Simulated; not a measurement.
# Ir8Tb4Si8, PBE: a self-consistent calculation at fixed positions

Program: an electronic-structure code (development build), plane waves with its own PAW datasets. The cell is a slab in vacuum. It was generated, and needn't be a real material.

## Input

Lengths are in Å, energies in eV and positions fractional. Keys for the starting density, mixing and convergence are left out.

```yaml
crystal:
  lattice:
    - [4.046158, 0.0, 0.0]
    - [1.958325, 5.437779, 0.0]
    - [0.0, 0.0, 23.382869]
  atoms:
    - { symbol: Ir, position: [0.342294, 0.230211, 0.146151] }
    - { symbol: Ir, position: [0.415105, 0.935038, 0.305162] }
    - { symbol: Ir, position: [0.496534, 0.643862, 0.465912] }
    - { symbol: Ir, position: [0.588493, 0.353368, 0.624122] }
    - { symbol: Ir, position: [0.795486, 0.373656, 0.069194] }
    - { symbol: Ir, position: [0.863008, 0.074444, 0.226283] }
    - { symbol: Ir, position: [0.958814, 0.79146, 0.3871] }
    - { symbol: Ir, position: [0.046493, 0.493741, 0.546144] }
    - { symbol: Tb, position: [0.059216, 0.807133, 0.109373] }
    - { symbol: Tb, position: [0.150006, 0.511613, 0.269577] }
    - { symbol: Tb, position: [0.231628, 0.221855, 0.426485] }
    - { symbol: Tb, position: [0.312115, 0.923626, 0.586274] }
    - { symbol: Si, position: [0.631397, 0.747138, 0.009407] }
    - { symbol: Si, position: [0.711397, 0.442099, 0.169759] }
    - { symbol: Si, position: [0.814127, 0.144803, 0.328616] }
    - { symbol: Si, position: [0.881724, 0.859071, 0.486439] }
    - { symbol: Si, position: [0.399978, 0.150587, 0.04747] }
    - { symbol: Si, position: [0.50141, 0.86873, 0.20764] }
    - { symbol: Si, position: [0.572732, 0.569901, 0.366398] }
    - { symbol: Si, position: [0.662825, 0.281614, 0.525962] }
kpoints:
  mp_grid: { grid: [5, 4, 1], shift: [0.5, 0.5, 0.0] }
magnetization:
  spin_polarized: false
scf:
  occupations: { method: fermi_dirac }
  lower_state_search: "off"
hamiltonian:
  pseudopotentials: { kind: paw }
  xc: pbe
basis:
  ecutwfc: 420
```

## Result

- Free energy: -140336.3842 eV per cell, -7016.8192 eV per atom (its zero depends on the PAW datasets)
- Energy extrapolated to zero smearing: -140334.6610 eV per cell
- Valence electrons: 244
- k-points at the start of the run: 10
- Spin: not polarised

Electrons near each atom are the smooth valence density's integral over a sphere (radii in Å: Ir 1.40, Tb 1.40, Si 1.40). The spheres may overlap, only waves up to 11 Å⁻¹ are summed, and the values aren't ionic charges.

| Atom | Electrons |
|---|---|
| Ir 1 | 16.34 |
| Ir 2 | 16.33 |
| Ir 3 | 16.32 |
| Ir 4 | 15.83 |
| Ir 5 | 16.15 |
| Ir 6 | 16.37 |
| Ir 7 | 16.33 |
| Ir 8 | 16.14 |
| Tb 9 | 16.90 |
| Tb 10 | 16.91 |
| Tb 11 | 16.91 |
| Tb 12 | 16.82 |
| Si 13 | 3.13 |
| Si 14 | 4.09 |
| Si 15 | 4.09 |
| Si 16 | 4.09 |
| Si 17 | 3.75 |
| Si 18 | 4.26 |
| Si 19 | 4.05 |
| Si 20 | 4.12 |

Long-wave Fourier components of the smooth valence density, as the integral over the cell of the density times exp(-iG·r), in electrons:

| h k l | d, Å | Re | Im |
|---|---|---|---|
| 0 0 1 | 23.383 | -57.4 | -94.8 |
| 0 0 2 | 11.691 | 21.0 | -41.2 |
| 0 0 3 | 7.794 | -11.8 | 1.21 |
| 0 0 4 | 5.846 | -22.6 | -25.6 |
| 0 1 0 | 5.438 | -2.75 | -4.49 |
| 0 1 1 | 5.296 | 10.2 | -27.4 |
| 0 1 -1 | 5.296 | 4.19 | 1.53 |
| 0 1 2 | 4.931 | -45.8 | 13.4 |
| 0 1 -2 | 4.931 | 2.37 | -0.67 |
| 0 0 5 | 4.677 | 3.49 | -17.5 |
| 0 1 3 | 4.460 | 9.57 | 9.03 |
| 0 1 -3 | 4.460 | 1.65 | 0.91 |
| 0 1 4 | 3.982 | -1.22 | 10.3 |
| 0 1 -4 | 3.982 | -28.0 | -2.30 |

This state isn't known to be the ground state. Spin polarisation was switched off, and a magnetic state may lie much lower.
